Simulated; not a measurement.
# AgCrSe2, LC-ωPBE: a self-consistent calculation at fixed positions

Program: an electronic-structure code (development build), plane waves with its own PAW datasets. The cell is strained, with displaced atoms. It was generated, and needn't be a real material.

## Input

Lengths are in Å, energies in eV and positions fractional. Keys for the starting density, mixing and convergence are left out.

```yaml
crystal:
  lattice:
    - [1.750935, 3.117667, 0.121797]
    - [-1.75322, 3.118986, 0.043529]
    - [-1.602127, 1.223434, 6.989464]
  atoms:
    - { symbol: Ag, position: [0.163978, 0.695892, 0.467597] }
    - { symbol: Cr, position: [0.970685, 0.97646, 0.008725], spin: 3.0 }
    - { symbol: Se, position: [0.300871, 0.441287, 0.813906] }
    - { symbol: Se, position: [0.749539, 0.556107, 0.203591] }
kpoints:
  mp_grid: { grid: [6, 6, 3], shift: [0, 0, 0] }
magnetization:
  spin_polarized: true
scf:
  occupations: { method: fermi_dirac }
hamiltonian:
  pseudopotentials: { kind: paw }
  xc: lc_wpbe
basis:
  ecutwfc: 420
```

## Result

- Free energy: -21907.7073 eV per cell, -5476.9268 eV per atom (its zero depends on the PAW datasets)
- Energy extrapolated to zero smearing: -21907.7073 eV per cell
- Valence electrons: 65
- k-points at the start of the run: 56
- Spin: collinear
- Total spin moment of the cell: about 3.0 μB

Electrons near each atom are the smooth valence density's integral over a sphere (radii in Å: Ag 1.40, Cr 1.40, Se 1.40). The spheres may overlap, only waves up to 11 Å⁻¹ are summed, and the values aren't ionic charges. The spin moments are the program's own, from other spheres that don't overlap.

| Atom | Electrons | Spin moment, μB |
|---|---|---|
| Ag 1 | 18.04 | 0.00 |
| Cr 2 | 13.57 | 2.66 |
| Se 3 | 15.35 | -0.09 |
| Se 4 | 15.42 | -0.04 |

Long-wave Fourier components of the smooth valence density, as its integral over the cell times exp(-iG·r), in electrons:

| h k l | d, Å | Re | Im |
|---|---|---|---|
| 0 0 1 | 6.989 | 5.70 | -4.74 |
| 0 0 2 | 3.494 | 4.64 | 6.41 |
| 1 1 0 | 3.058 | 12.7 | 13.6 |
| 1 0 0 | 3.046 | 12.3 | -8.67 |
| 1 1 1 | 3.030 | -18.3 | -4.21 |
| 0 1 1 | 3.018 | 16.2 | -10.0 |
| 0 1 0 | 2.943 | -15.3 | 13.0 |
| 1 0 -1 | 2.879 | -16.0 | 15.9 |
| 1 0 1 | 2.712 | 18.1 | 6.02 |
| 0 1 2 | 2.626 | 19.4 | 6.80 |
| 1 1 -1 | 2.618 | 15.8 | -5.53 |
| 1 1 2 | 2.566 | 2.30 | 15.0 |
| 0 1 -1 | 2.484 | -2.91 | -9.87 |
| 1 0 -2 | 2.394 | -0.46 | -7.58 |

This state isn't known to be the ground state.
